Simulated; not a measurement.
# Sn2Ca6H4, PBE: a self-consistent calculation at fixed positions

Program: an electronic-structure code (development build), plane waves with its own PAW datasets. The cell matches entry 4323536 of the Crystallography Open Database, at 1.011 times its volume per atom.

## Input

Lengths are in Å, energies in eV and positions fractional. Keys for the starting density, mixing and convergence are left out.

```yaml
crystal:
  lattice:
    - [4.449639, 5.70684, 0.0]
    - [4.449639, -5.70684, 0.0]
    - [0.0, 0.0, -5.239593]
  atoms:
    - { symbol: Sn, position: [0.69299, 0.30701, 0.75] }
    - { symbol: Sn, position: [0.30701, 0.69299, 0.25] }
    - { symbol: Ca, position: [0.1105, 0.8895, 0.75] }
    - { symbol: Ca, position: [0.8895, 0.1105, 0.25] }
    - { symbol: Ca, position: [0.59063, 0.81357, 0.75] }
    - { symbol: Ca, position: [0.40937, 0.18643, 0.25] }
    - { symbol: Ca, position: [0.81357, 0.59063, 0.25] }
    - { symbol: Ca, position: [0.18643, 0.40937, 0.75] }
    - { symbol: H, position: [0.149, 0.149, 0.0] }
    - { symbol: H, position: [0.851, 0.851, 0.5] }
    - { symbol: H, position: [0.851, 0.851, 0.0] }
    - { symbol: H, position: [0.149, 0.149, 0.5] }
kpoints:
  mp_grid: { grid: [3, 3, 4], shift: [0.5, 0.5, 0.0] }
magnetization:
  spin_polarized: false
scf:
  occupations: { method: fermi_dirac }
  lower_state_search: "off"
hamiltonian:
  pseudopotentials: { kind: paw }
  xc: pbe
basis:
  ecutwfc: 420
```

## Result

- Free energy: -23020.7135 eV per cell, -1918.3928 eV per atom (its zero depends on the PAW datasets)
- Energy extrapolated to zero smearing: -23020.7027 eV per cell
- Valence electrons: 92
- k-points at the start of the run: 12
- Spin: not polarised

Electrons near each atom are the smooth valence density's integral over a sphere (radii in Å: Sn 1.40, Ca 1.40, H 0.66). The spheres may overlap, only waves up to 11 Å⁻¹ are summed, and the values aren't ionic charges.

| Atom | Electrons |
|---|---|
| Sn 1 | 12.27 |
| Sn 2 | 12.27 |
| Ca 3 | 8.46 |
| Ca 4 | 8.46 |
| Ca 5 | 8.42 |
| Ca 6 | 8.42 |
| Ca 7 | 8.42 |
| Ca 8 | 8.42 |
| H 9 | 0.68 |
| H 10 | 0.68 |
| H 11 | 0.68 |
| H 12 | 0.68 |

Long-wave Fourier components of the smooth valence density, as its integral over the cell times exp(-iG·r), in electrons:

| h k l | d, Å | Re | Im |
|---|---|---|---|
| 0 1 0 | 7.018 | -1.04 | 0.00 |
| 1 0 0 | 7.018 | -1.04 | 0.00 |
| 1 -1 0 | 5.707 | -5.69 | 0.00 |
| 1 1 0 | 4.450 | 11.1 | 0.00 |
| 0 1 1 | 4.199 | 5.22 | 0.00 |
| 0 1 -1 | 4.199 | -5.22 | 0.00 |
| 1 0 1 | 4.199 | -5.22 | 0.00 |
| 1 0 -1 | 4.199 | 5.22 | 0.00 |
| 1 -1 1 | 3.860 | -0.19 | 0.00 |
| 1 -1 -1 | 3.860 | 0.19 | 0.00 |
| 0 2 0 | 3.509 | -16.3 | 0.00 |
| 2 0 0 | 3.509 | -16.3 | 0.00 |
| 1 -2 0 | 3.498 | 16.0 | 0.00 |
| 2 -1 0 | 3.498 | 16.0 | 0.00 |

This state isn't known to be the ground state.
